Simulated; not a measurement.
# O21Sr3Al6B6, a composed functional: a self-consistent calculation at fixed positions

Program: an electronic-structure code (development build), plane waves with its own PAW datasets. The cell is a slab in vacuum. It was generated, and needn't be a real material.

## Input

Lengths are in Å, energies in eV and positions fractional. Keys for the starting density, mixing and convergence are left out.

```yaml
crystal:
  lattice:
    - [4.92818, 0.0, 0.0]
    - [2.481188, -4.274643, 0.0]
    - [0.0, 0.0, 39.37455258]
  atoms:
    - { symbol: O, position: [0.30025, 0.32802, 0.31555679] }
    - { symbol: O, position: [0.965879, 0.004996, 0.52130618] }
    - { symbol: O, position: [0.645542, 0.676263, 0.72351832] }
    - { symbol: O, position: [0.662248, 0.042331, 0.37624014] }
    - { symbol: O, position: [0.331322, 0.712086, 0.57884263] }
    - { symbol: O, position: [0.016624, 0.403566, 0.78356504] }
    - { symbol: O, position: [0.033506, 0.240384, 0.37373265] }
    - { symbol: O, position: [0.6725, 0.931839, 0.58151926] }
    - { symbol: O, position: [0.369628, 0.628678, 0.78412453] }
    - { symbol: O, position: [0.206932, 0.711309, 0.3773015] }
    - { symbol: O, position: [0.858003, 0.385693, 0.58176462] }
    - { symbol: O, position: [0.546528, 0.068656, 0.78328437] }
    - { symbol: O, position: [0.938917, 0.380771, 0.26003619] }
    - { symbol: O, position: [0.580437, 0.091936, 0.45991557] }
    - { symbol: O, position: [0.277565, 0.79018, 0.66216303] }
    - { symbol: O, position: [0.551908, 0.958726, 0.2581644] }
    - { symbol: O, position: [0.257699, 0.635674, 0.46210149] }
    - { symbol: O, position: [0.911534, 0.325899, 0.66342607] }
    - { symbol: O, position: [0.358758, 0.599485, 0.25748688] }
    - { symbol: O, position: [0.043708, 0.275893, 0.46064979] }
    - { symbol: O, position: [0.736002, 0.96317, 0.66411196] }
    - { symbol: Sr, position: [0.950571, 0.95956, 0.21587547] }
    - { symbol: Sr, position: [0.610668, 0.639213, 0.41949563] }
    - { symbol: Sr, position: [0.303998, 0.352252, 0.62201262] }
    - { symbol: Al, position: [0.291466, 0.321944, 0.35798049] }
    - { symbol: Al, position: [0.957243, 0.016445, 0.56337206] }
    - { symbol: Al, position: [0.625632, 0.693536, 0.76753778] }
    - { symbol: Al, position: [0.306147, 0.316623, 0.27159311] }
    - { symbol: Al, position: [0.958674, 0.01755, 0.47697817] }
    - { symbol: Al, position: [0.623575, 0.679687, 0.68098682] }
    - { symbol: B, position: [0.659536, 0.611286, 0.25378792] }
    - { symbol: B, position: [0.329707, 0.300738, 0.45883284] }
    - { symbol: B, position: [0.957135, 0.043564, 0.66298089] }
    - { symbol: B, position: [0.977837, 0.967094, 0.37743905] }
    - { symbol: B, position: [0.653802, 0.671135, 0.580088] }
    - { symbol: B, position: [0.294152, 0.374568, 0.78301113] }
kpoints:
  mp_grid: { grid: [4, 4, 1], shift: [0.5, 0.0, 0.0] }
magnetization:
  spin_polarized: false
scf:
  occupations: { method: fermi_dirac }
  lower_state_search: "off"
hamiltonian:
  pseudopotentials: { kind: paw }
  xc: { exchange: { rpw86: 0.23, slater: 0.77 }, correlation: pbe }
efield:
  axis: 3
  dipole_correction: true
basis:
  ecutwfc: 420
```

## Result

- Free energy: -25939.6968 eV per cell, -720.5471 eV per atom (its zero depends on the PAW datasets)
- Energy extrapolated to zero smearing: -25939.5723 eV per cell
- Valence electrons: 192
- k-points at the start of the run: 8
- Spin: not polarised

Electrons near each atom are the smooth valence density's integral over a sphere (radii in Å: O 0.95, Sr 1.40, Al 1.40, B 1.15). The spheres may overlap, only waves up to 11 Å⁻¹ are summed, and the values aren't ionic charges.

| Atom | Electrons |
|---|---|
| O 1 | 5.80 |
| O 2 | 5.80 |
| O 3 | 5.76 |
| O 4 | 5.85 |
| O 5 | 5.80 |
| O 6 | 5.85 |
| O 7 | 5.85 |
| O 8 | 5.93 |
| O 9 | 5.82 |
| O 10 | 6.05 |
| O 11 | 6.01 |
| O 12 | 5.76 |
| O 13 | 5.96 |
| O 14 | 6.11 |
| O 15 | 5.89 |
| O 16 | 5.83 |
| O 17 | 5.79 |
| O 18 | 5.99 |
| O 19 | 5.84 |
| O 20 | 5.87 |
| O 21 | 5.90 |
| Sr 22 | 7.96 |
| Sr 23 | 8.04 |
| Sr 24 | 8.03 |
| Al 25 | 4.67 |
| Al 26 | 4.42 |
| Al 27 | 4.74 |
| Al 28 | 5.40 |
| Al 29 | 4.41 |
| Al 30 | 4.69 |
| B 31 | 4.65 |
| B 32 | 5.70 |
| B 33 | 5.62 |
| B 34 | 5.62 |
| B 35 | 5.62 |
| B 36 | 5.16 |

Long-wave Fourier components of the smooth valence density, as the integral over the cell of the density times exp(-iG·r), in electrons:

| h k l | d, Å | Re | Im |
|---|---|---|---|
| 0 0 1 | 39.375 | -93.0 | 2.51 |
| 0 0 2 | 19.687 | -30.3 | 1.38 |
| 0 0 3 | 13.125 | 14.5 | 0.52 |
| 0 0 4 | 9.844 | 9.65 | 3.33 |
| 0 0 5 | 7.875 | 33.2 | -23.8 |
| 0 0 6 | 6.562 | -29.3 | 20.7 |
| 0 0 7 | 5.625 | -19.1 | 13.6 |
| 0 0 8 | 4.922 | 8.65 | -8.73 |
| 0 0 9 | 4.375 | 25.7 | -42.5 |
| 1 1 0 | 4.277 | 1.88 | -0.25 |
| 0 1 0 | 4.275 | 0.09 | 0.05 |
| 1 0 0 | 4.262 | -2.15 | -1.64 |
| 1 1 1 | 4.252 | 2.33 | -3.64 |
| 1 1 -1 | 4.252 | -14.4 | 3.98 |

This state isn't known to be the ground state.
